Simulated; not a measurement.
# Sc2Ge2Au2, PBE: a self-consistent calculation at fixed positions

Program: an electronic-structure code (development build), plane waves with its own PAW datasets. The cell is strained, with displaced atoms. It was generated, and needn't be a real material.

## Input

Lengths are in Å, energies in eV and positions fractional. Keys for the starting density, mixing and convergence are left out.

```yaml
crystal:
  lattice:
    - [2.104332, 3.678325, 0.014297]
    - [-2.176099, 3.71976, -0.001883]
    - [0.02571, 0.011388, 6.697204]
  atoms:
    - { symbol: Sc, position: [0.983092, 0.006826, 0.998053] }
    - { symbol: Sc, position: [0.975727, 0.993256, 0.491777] }
    - { symbol: Ge, position: [0.344194, 0.333976, 0.306203] }
    - { symbol: Ge, position: [0.676976, 0.667011, 0.805298] }
    - { symbol: Au, position: [0.295527, 0.373454, 0.696414] }
    - { symbol: Au, position: [0.644931, 0.687459, 0.20105] }
kpoints:
  mp_grid: { grid: [5, 5, 3], shift: [0.0, 0.5, 0.0] }
magnetization:
  spin_polarized: false
scf:
  occupations: { method: fermi_dirac }
  lower_state_search: "off"
hamiltonian:
  pseudopotentials: { kind: paw }
  xc: pbe
basis:
  ecutwfc: 420
```

## Result

- Free energy: -39164.0803 eV per cell, -6527.3467 eV per atom (its zero depends on the PAW datasets)
- Energy extrapolated to zero smearing: -39164.0627 eV per cell
- Valence electrons: 88
- k-points at the start of the run: 38
- Spin: not polarised

Electrons near each atom are the smooth valence density's integral over a sphere (radii in Å: Sc 1.40, Ge 1.40, Au 1.40). The spheres may overlap, only waves up to 11 Å⁻¹ are summed, and the values aren't ionic charges.

| Atom | Electrons |
|---|---|
| Sc 1 | 9.61 |
| Sc 2 | 9.65 |
| Ge 3 | 13.30 |
| Ge 4 | 13.30 |
| Au 5 | 18.17 |
| Au 6 | 18.17 |

Long-wave Fourier components of the smooth valence density, as the integral over the cell of the density times exp(-iG·r), in electrons:

| h k l | d, Å | Re | Im |
|---|---|---|---|
| 0 0 1 | 6.697 | -0.53 | -0.51 |
| 0 1 0 | 3.736 | -10.9 | 2.94 |
| 1 1 0 | 3.699 | -9.49 | 2.73 |
| 1 0 0 | 3.674 | -8.35 | 0.32 |
| 0 0 2 | 3.349 | -22.4 | -1.19 |
| 0 1 -1 | 3.269 | -1.51 | 15.9 |
| 0 1 1 | 3.256 | 4.51 | 7.99 |
| 1 1 1 | 3.242 | -4.27 | -15.1 |
| 1 1 -1 | 3.233 | 3.96 | -12.5 |
| 1 0 1 | 3.232 | 3.66 | 17.4 |
| 1 0 -1 | 3.210 | -4.95 | 7.79 |
| 0 1 -2 | 2.500 | 24.6 | -3.42 |
| 0 1 2 | 2.487 | 26.2 | -0.55 |
| 1 1 2 | 2.487 | 24.3 | 2.02 |

This state isn't known to be the ground state.
